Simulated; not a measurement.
# Ti2O2, r2SCAN +U: a self-consistent calculation at fixed positions

Program: an electronic-structure code (development build), plane waves with its own PAW datasets. The cell is a known structure type with other elements put in, at an estimated volume. It was generated, and needn't be a real material.

## Input

Lengths are in Å, energies in eV and positions fractional. Keys for the starting density, mixing and convergence are left out.

```yaml
crystal:
  lattice:
    - [2.25329203, 2.25329203, 0.0]
    - [-2.25329203, 2.25329203, 0.0]
    - [0.0, 0.0, 4.50658407]
  atoms:
    - { symbol: Ti, position: [0.0, 0.0, 0.0], spin: 2.0 }
    - { symbol: Ti, position: [0.5, 0.5, 0.5], spin: 2.0 }
    - { symbol: O, position: [0.0, 0.0, 0.5] }
    - { symbol: O, position: [0.5, 0.5, 0.0] }
kpoints:
  mp_grid: { grid: [6, 6, 4], shift: [0.5, 0.5, 0.0] }
magnetization:
  spin_polarized: true
scf:
  occupations: { method: fermi_dirac, width: 0.0155 }
hamiltonian:
  pseudopotentials: { kind: paw }
  xc: r2scan
  hubbard:
    projectors: all-electron-ortho-atomic
    sites: [{ species: Ti, l: d, u_eff: 6.09 }]
basis:
  ecutwfc: 500
```

## Result

- Free energy: -6145.5108 eV per cell, -1536.3777 eV per atom (its zero depends on the PAW datasets)
- Energy extrapolated to zero smearing: -6145.5108 eV per cell
- Valence electrons: 36
- k-points at the start of the run: 72 (the crystal's symmetry wasn't imposed)
- Spin: collinear
- Total spin moment of the cell: about 0.0 μB

Electrons near each atom are the smooth valence density's integral over a sphere (radii in Å: Ti 1.40, O 0.95). The spheres may overlap, only waves up to 11 Å⁻¹ are summed, and the values aren't ionic charges. The spin moments are the program's own, from other spheres that don't overlap.

| Atom | Electrons | Spin moment, μB |
|---|---|---|
| Ti 1 | 10.92 | -1.45 |
| Ti 2 | 10.92 | 1.45 |
| O 3 | 5.80 | 0.01 |
| O 4 | 5.80 | -0.01 |

Long-wave Fourier components of the smooth valence density, as its integral over the cell times exp(-iG·r), in electrons:

| h k l | d, Å | Re | Im |
|---|---|---|---|
| 0 1 1 | 2.602 | 4.98 | 0.00 |
| 0 1 -1 | 2.602 | 4.82 | 0.00 |
| 1 0 1 | 2.602 | 4.84 | 0.00 |
| 1 0 -1 | 2.602 | 4.84 | 0.00 |
| 0 0 2 | 2.253 | 18.4 | 0.00 |
| 1 1 0 | 2.253 | 18.6 | 0.00 |
| 1 -1 0 | 2.253 | 18.6 | 0.00 |
| 1 1 2 | 1.593 | 11.3 | 0.00 |
| 1 1 -2 | 1.593 | 10.8 | 0.00 |
| 1 -1 2 | 1.593 | 10.8 | 0.00 |
| 1 -1 -2 | 1.593 | 11.3 | 0.00 |
| 0 2 0 | 1.593 | 11.2 | 0.00 |
| 2 0 0 | 1.593 | 10.8 | 0.00 |
| 0 1 3 | 1.359 | 2.00 | 0.00 |

This state isn't known to be the ground state.
